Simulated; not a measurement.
# RhHf, LDA with spin-orbit coupling: a self-consistent calculation at fixed positions

Program: an electronic-structure code (development build), plane waves with its own PAW datasets. The cell is a known structure type with other elements put in, then strained and with its atoms displaced. It was generated, and needn't be a real material.

## Input

Lengths are in Å, energies in eV and positions fractional. Keys for the starting density, mixing and convergence are left out.

```yaml
crystal:
  lattice:
    - [3.167034, 0.041468, 0.00694]
    - [0.041468, 3.253031, -0.082599]
    - [0.00694, -0.082599, 3.21506]
  atoms:
    - { symbol: Rh, position: [0.493425, 0.50876, 0.505212] }
    - { symbol: Hf, position: [0.994041, 0.993817, 0.005222] }
kpoints:
  mp_grid: { grid: [6, 6, 6], shift: [0.5, 0.5, 0.0] }
magnetization:
  noncollinear: true
  spin_orbit: true
scf:
  occupations: { method: fermi_dirac }
hamiltonian:
  pseudopotentials: { kind: paw_fr }
  xc: lda
basis:
  ecutwfc: 420
```

## Result

- Free energy: -21776.7149 eV per cell, -10888.3575 eV per atom (its zero depends on the PAW datasets)
- Energy extrapolated to zero smearing: -21776.6797 eV per cell
- Valence electrons: 43
- k-points at the start of the run: 108
- Spin: spinor wavefunctions, with every site's spin moment under 0.01 μB

Electrons near each atom are the smooth valence density's integral over a sphere (radii in Å: Rh 1.40, Hf 1.40). The spheres may overlap, only waves up to 11 Å⁻¹ are summed, and the values aren't ionic charges.

| Atom | Electrons |
|---|---|
| Rh 1 | 16.49 |
| Hf 2 | 24.18 |

Long-wave Fourier components of the smooth valence density, as its integral over the cell times exp(-iG·r), in electrons:

| h k l | d, Å | Re | Im |
|---|---|---|---|
| 0 1 0 | 3.249 | 6.87 | 1.35 |
| 0 0 1 | 3.212 | 6.83 | -0.22 |
| 1 0 0 | 3.166 | 6.78 | 0.21 |
| 0 1 -1 | 2.345 | 22.5 | 0.84 |
| 1 1 0 | 2.298 | 22.1 | 0.96 |
| 1 0 1 | 2.261 | 21.7 | 0.13 |
| 1 0 -1 | 2.249 | 21.5 | 1.55 |
| 1 -1 0 | 2.239 | 21.4 | 0.73 |
| 0 1 1 | 2.228 | 21.3 | -0.60 |
| 1 1 -1 | 1.898 | 5.29 | 1.12 |
| 1 -1 1 | 1.871 | 5.30 | -0.76 |
| 1 1 1 | 1.841 | 5.22 | 0.74 |
| 1 -1 -1 | 1.804 | 5.17 | -0.37 |
| 0 2 0 | 1.625 | 13.5 | 0.20 |

This state isn't known to be the ground state.
